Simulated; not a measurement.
# Gd3Pd7P3, a composed functional: a self-consistent calculation at fixed positions

Program: an electronic-structure code (development build), plane waves with its own PAW datasets. The cell is a crystal's, with a point defect. It was generated, and needn't be a real material.

## Input

Lengths are in Å, energies in eV and positions fractional. Keys for the starting density, mixing and convergence are left out.

```yaml
crystal:
  lattice:
    - [-0.005132, 3.968255, 0.000814]
    - [7.647022, -1.993975, 0.009223]
    - [-2.179356, 1.98537, -7.568911]
  atoms:
    - { symbol: Gd, position: [0.672859, 0.676017, 0.302172] }
    - { symbol: Gd, position: [0.317989, 0.296067, 0.696568] }
    - { symbol: Gd, position: [0.039342, 0.964631, 0.964146] }
    - { symbol: Pd, position: [0.503868, 0.279185, 0.252581] }
    - { symbol: Pd, position: [0.492383, 0.72542, 0.761753] }
    - { symbol: Pd, position: [0.303754, 0.972428, 0.363109] }
    - { symbol: Pd, position: [0.65239, 0.019442, 0.651882] }
    - { symbol: Pd, position: [0.128723, 0.410098, 0.095104] }
    - { symbol: Pd, position: [0.80827, 0.588004, 0.935592] }
    - { symbol: Pd, position: [0.012256, 0.531356, 0.535492] }
    - { symbol: P, position: [0.651612, 0.26804, 0.954101] }
    - { symbol: P, position: [0.109302, 0.830094, 0.61643] }
    - { symbol: P, position: [0.751939, 0.156959, 0.430352] }
kpoints:
  mp_grid: { grid: [5, 3, 3], shift: [0.0, 0.0, 0.0] }
magnetization:
  spin_polarized: false
scf:
  occupations: { method: fermi_dirac }
  lower_state_search: standard
hamiltonian:
  pseudopotentials: { kind: paw }
  xc: { exchange: r2scan, correlation: pbe }
total_charge: 1
basis:
  ecutwfc: 500
```

## Result

- Free energy: -79210.8487 eV per cell, -6093.1422 eV per atom (its zero depends on the PAW datasets)
- Energy extrapolated to zero smearing: -79210.5979 eV per cell
- Valence electrons: 194
- k-points at the start of the run: 23
- Spin: not polarised

Electrons near each atom are the smooth valence density's integral over a sphere (radii in Å: Gd 1.40, Pd 1.40, P 1.39). The spheres may overlap, only waves up to 11 Å⁻¹ are summed, and the values aren't ionic charges.

| Atom | Electrons |
|---|---|
| Gd 1 | 15.86 |
| Gd 2 | 15.97 |
| Gd 3 | 15.88 |
| Pd 4 | 17.42 |
| Pd 5 | 17.46 |
| Pd 6 | 17.66 |
| Pd 7 | 17.73 |
| Pd 8 | 17.51 |
| Pd 9 | 17.35 |
| Pd 10 | 17.42 |
| P 11 | 5.01 |
| P 12 | 5.19 |
| P 13 | 5.28 |

Long-wave Fourier components of the smooth valence density, as its integral over the cell times exp(-iG·r), in electrons:

| h k l | d, Å | Re | Im |
|---|---|---|---|
| 0 0 1 | 7.567 | -4.39 | 7.69 |
| 0 1 0 | 7.344 | -9.54 | 2.48 |
| 0 1 -1 | 6.200 | -0.38 | -7.47 |
| 0 1 1 | 4.663 | -25.3 | 4.71 |
| 0 1 -2 | 3.823 | 19.1 | -7.40 |
| 0 0 2 | 3.783 | -11.1 | 0.61 |
| 1 -1 1 | 3.781 | 1.28 | -3.77 |
| 1 0 0 | 3.777 | -10.1 | -0.54 |
| 0 2 -1 | 3.736 | -10.5 | 8.59 |
| 0 2 0 | 3.672 | 12.9 | -0.57 |
| 1 -1 0 | 3.654 | 5.27 | -13.0 |
| 1 0 1 | 3.649 | 13.1 | 5.32 |
| 1 -1 2 | 3.164 | 15.1 | 3.06 |
| 1 0 -1 | 3.162 | 21.0 | 3.22 |

This state isn't known to be the ground state.
